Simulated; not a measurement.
# Pd3LuB, PBE: a self-consistent calculation at fixed positions

Program: an electronic-structure code (development build), plane waves with its own PAW datasets. The cell is strained, with displaced atoms. It was generated, and needn't be a real material.

## Input

Lengths are in Å, energies in eV and positions fractional. Keys for the starting density, mixing and convergence are left out.

```yaml
crystal:
  lattice:
    - [4.133248, -0.069333, 0.040264]
    - [-0.069333, 4.074029, 0.049286]
    - [0.040264, 0.049286, 4.146417]
  atoms:
    - { symbol: Pd, position: [0.002842, 0.519099, 0.497047] }
    - { symbol: Pd, position: [0.498921, 0.989276, 0.486054] }
    - { symbol: Pd, position: [0.506357, 0.514953, 0.989219] }
    - { symbol: Lu, position: [0.999653, 0.99629, 0.994098] }
    - { symbol: B, position: [0.498852, 0.499201, 0.500278] }
kpoints:
  mp_grid: { grid: [4, 5, 4], shift: [0.5, 0.5, 0.5] }
magnetization:
  spin_polarized: false
scf:
  occupations: { method: fermi_dirac }
  lower_state_search: "off"
hamiltonian:
  pseudopotentials: { kind: paw }
  xc: pbe
basis:
  ecutwfc: 420
```

## Result

- Free energy: -35809.3411 eV per cell, -7161.8682 eV per atom (its zero depends on the PAW datasets)
- Energy extrapolated to zero smearing: -35809.2959 eV per cell
- Valence electrons: 82
- k-points at the start of the run: 40
- Spin: not polarised

Electrons near each atom are the smooth valence density's integral over a sphere (radii in Å: Pd 1.40, Lu 1.40, B 1.15). The spheres may overlap, only waves up to 11 Å⁻¹ are summed, and the values aren't ionic charges.

| Atom | Electrons |
|---|---|
| Pd 1 | 17.72 |
| Pd 2 | 17.76 |
| Pd 3 | 17.72 |
| Lu 4 | 22.97 |
| B 5 | 3.54 |

Long-wave Fourier components of the smooth valence density, as its integral over the cell times exp(-iG·r), in electrons:

| h k l | d, Å | Re | Im |
|---|---|---|---|
| 0 0 1 | 4.145 | 3.87 | 0.20 |
| 1 0 0 | 4.131 | 3.87 | 0.25 |
| 0 1 0 | 4.071 | 4.00 | 4.42 |
| 1 0 1 | 2.956 | 6.75 | 1.44 |
| 1 -1 0 | 2.950 | 6.88 | -0.22 |
| 0 1 1 | 2.941 | 6.86 | -1.61 |
| 1 0 -1 | 2.897 | 6.78 | 0.16 |
| 0 1 -1 | 2.870 | 6.77 | 0.28 |
| 1 1 0 | 2.851 | 6.74 | -0.33 |
| 1 -1 -1 | 2.408 | 41.9 | -1.62 |
| 1 -1 1 | 2.400 | 41.8 | 2.75 |
| 1 1 1 | 2.384 | 41.5 | 0.69 |
| 1 1 -1 | 2.316 | 40.2 | -3.51 |
| 0 0 2 | 2.072 | 36.6 | 3.65 |

This state isn't known to be the ground state.
